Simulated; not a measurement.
# Ta, r2SCAN: a self-consistent calculation at fixed positions

Program: an electronic-structure code (development build), plane waves with its own PAW datasets. The system is an isolated atom, molecule or cluster in a periodic box.

## Input

Lengths are in Å, energies in eV and positions fractional. Keys for the starting density, mixing and convergence are left out.

```yaml
crystal:
  lattice:
    - [10.497752, 0.0, 0.0]
    - [0.0, 10.497752, 0.0]
    - [0.0, 0.0, 10.497752]
  atoms:
    - { symbol: Ta, position: [0.5, 0.5, 0.5], spin: 3.0 }
kpoints:
  mp_grid: { grid: [1, 1, 1], shift: [0.0, 0.0, 0.0] }
magnetization:
  spin_polarized: true
scf:
  occupations: { method: methfessel_paxton, width: 0.011 }
hamiltonian:
  pseudopotentials: { kind: paw }
  xc: r2scan
basis:
  ecutwfc: 500
```

## Result

- Free energy: -9936.3670 eV per cell, -9936.3670 eV per atom (its zero depends on the PAW datasets)
- Energy extrapolated to zero smearing: -9936.3670 eV per cell
- Valence electrons: 13
- k-points at the start of the run: 1 (the crystal's symmetry wasn't imposed)
- Spin: collinear
- Total spin moment of the cell: about 3.0 μB

Electrons near each atom are the smooth valence density's integral over a sphere (radii in Å: Ta 1.40). The spheres may overlap, only waves up to 11 Å⁻¹ are summed, and the values aren't ionic charges. The spin moments are the program's own, from other spheres that don't overlap.

| Atom | Electrons | Spin moment, μB |
|---|---|---|
| Ta 1 | 10.73 | 3.00 |

Long-wave Fourier components of the smooth valence density, as its integral over the cell times exp(-iG·r), in electrons:

| h k l | d, Å | Re | Im |
|---|---|---|---|
| 0 0 1 | 10.498 | -12.1 | 0.00 |
| 0 1 0 | 10.498 | -12.1 | 0.00 |
| 1 0 0 | 10.498 | -12.1 | 0.00 |
| 0 1 1 | 7.423 | 11.3 | 0.00 |
| 0 1 -1 | 7.423 | 11.3 | 0.00 |
| 1 0 1 | 7.423 | 11.3 | 0.00 |
| 1 0 -1 | 7.423 | 11.3 | 0.00 |
| 1 1 0 | 7.423 | 11.3 | 0.00 |
| 1 -1 0 | 7.423 | 11.3 | 0.00 |
| 1 1 1 | 6.061 | -10.6 | 0.00 |
| 1 1 -1 | 6.061 | -10.6 | 0.00 |
| 1 -1 1 | 6.061 | -10.6 | 0.00 |
| 1 -1 -1 | 6.061 | -10.6 | 0.00 |
| 0 0 2 | 5.249 | 9.98 | 0.00 |

This state isn't known to be the ground state.
